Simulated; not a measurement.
# Pd2Li4N4, PBE +U: a self-consistent calculation at fixed positions

Program: an electronic-structure code (development build), plane waves with its own PAW datasets. The cell is a known structure type with other elements put in, at an estimated volume. It was generated, and needn't be a real material.

## Input

Lengths are in Å, energies in eV and positions fractional. Keys for the starting density, mixing and convergence are left out.

```yaml
crystal:
  lattice:
    - [3.738345, 2.973683, 0.0]
    - [5.607517, 1.486842, -4.67493]
    - [1.869172, 4.460525, -4.67493]
  atoms:
    - { symbol: Pd, position: [0.0, 0.0, 0.0], spin: 1.0 }
    - { symbol: Pd, position: [0.5, 0.5, 0.5], spin: 1.0 }
    - { symbol: Li, position: [0.03, 0.235, 0.235] }
    - { symbol: Li, position: [0.53, 0.735, 0.735] }
    - { symbol: Li, position: [0.47, 0.265, 0.265] }
    - { symbol: Li, position: [0.97, 0.765, 0.765] }
    - { symbol: "N", position: [0.036, 0.107, 0.607] }
    - { symbol: "N", position: [0.536, 0.607, 0.107] }
    - { symbol: "N", position: [0.464, 0.393, 0.893] }
    - { symbol: "N", position: [0.964, 0.893, 0.393] }
kpoints:
  mp_grid: { grid: [6, 4, 4], shift: [0.5, 0.0, 0.0] }
magnetization:
  spin_polarized: true
scf:
  occupations: { method: fermi_dirac, width: 0.0263 }
hamiltonian:
  pseudopotentials: { kind: paw }
  xc: pbe
  hubbard:
    sites: [{ species: Pd, l: d, u_eff: 0.52 }]
    projectors: all-electron-ortho-atomic
basis:
  ecutwfc: 420
```

## Result

- Free energy: -16297.7475 eV per cell, -1629.7748 eV per atom (its zero depends on the PAW datasets)
- Energy extrapolated to zero smearing: -16297.7422 eV per cell
- Valence electrons: 68
- k-points at the start of the run: 48
- Spin: collinear, with every site's spin moment under 0.01 μB

Electrons near each atom are the smooth valence density's integral over a sphere (radii in Å: Pd 1.40, Li 1.40, N 1.02). The spheres may overlap, only waves up to 11 Å⁻¹ are summed, and the values aren't ionic charges.

| Atom | Electrons |
|---|---|
| Pd 1 | 17.82 |
| Pd 2 | 17.82 |
| Li 3 | 4.09 |
| Li 4 | 4.09 |
| Li 5 | 4.09 |
| Li 6 | 4.09 |
| N 7 | 4.86 |
| N 8 | 4.86 |
| N 9 | 4.86 |
| N 10 | 4.86 |

Long-wave Fourier components of the smooth valence density, as its integral over the cell times exp(-iG·r), in electrons:

| h k l | d, Å | Re | Im |
|---|---|---|---|
| 0 1 1 | 4.675 | 16.2 | 0.00 |
| 1 2 1 | 3.471 | 34.0 | 0.00 |
| 1 1 0 | 3.471 | 34.0 | 0.00 |
| 1 0 1 | 2.834 | 13.4 | 0.00 |
| 1 1 2 | 2.834 | 13.4 | 0.00 |
| 1 3 2 | 2.394 | 10.5 | 0.00 |
| 1 0 -1 | 2.394 | 10.5 | 0.00 |
| 0 2 2 | 2.337 | 15.2 | 0.00 |
| 0 1 -1 | 2.327 | 14.2 | 0.00 |
| 2 2 2 | 2.327 | 14.2 | 0.00 |
| 1 -1 0 | 2.151 | 26.5 | 0.00 |
| 1 2 3 | 2.151 | 26.5 | 0.00 |
| 0 2 0 | 2.083 | 11.7 | 0.00 |
| 0 0 2 | 2.083 | 11.7 | 0.00 |

This state isn't known to be the ground state.
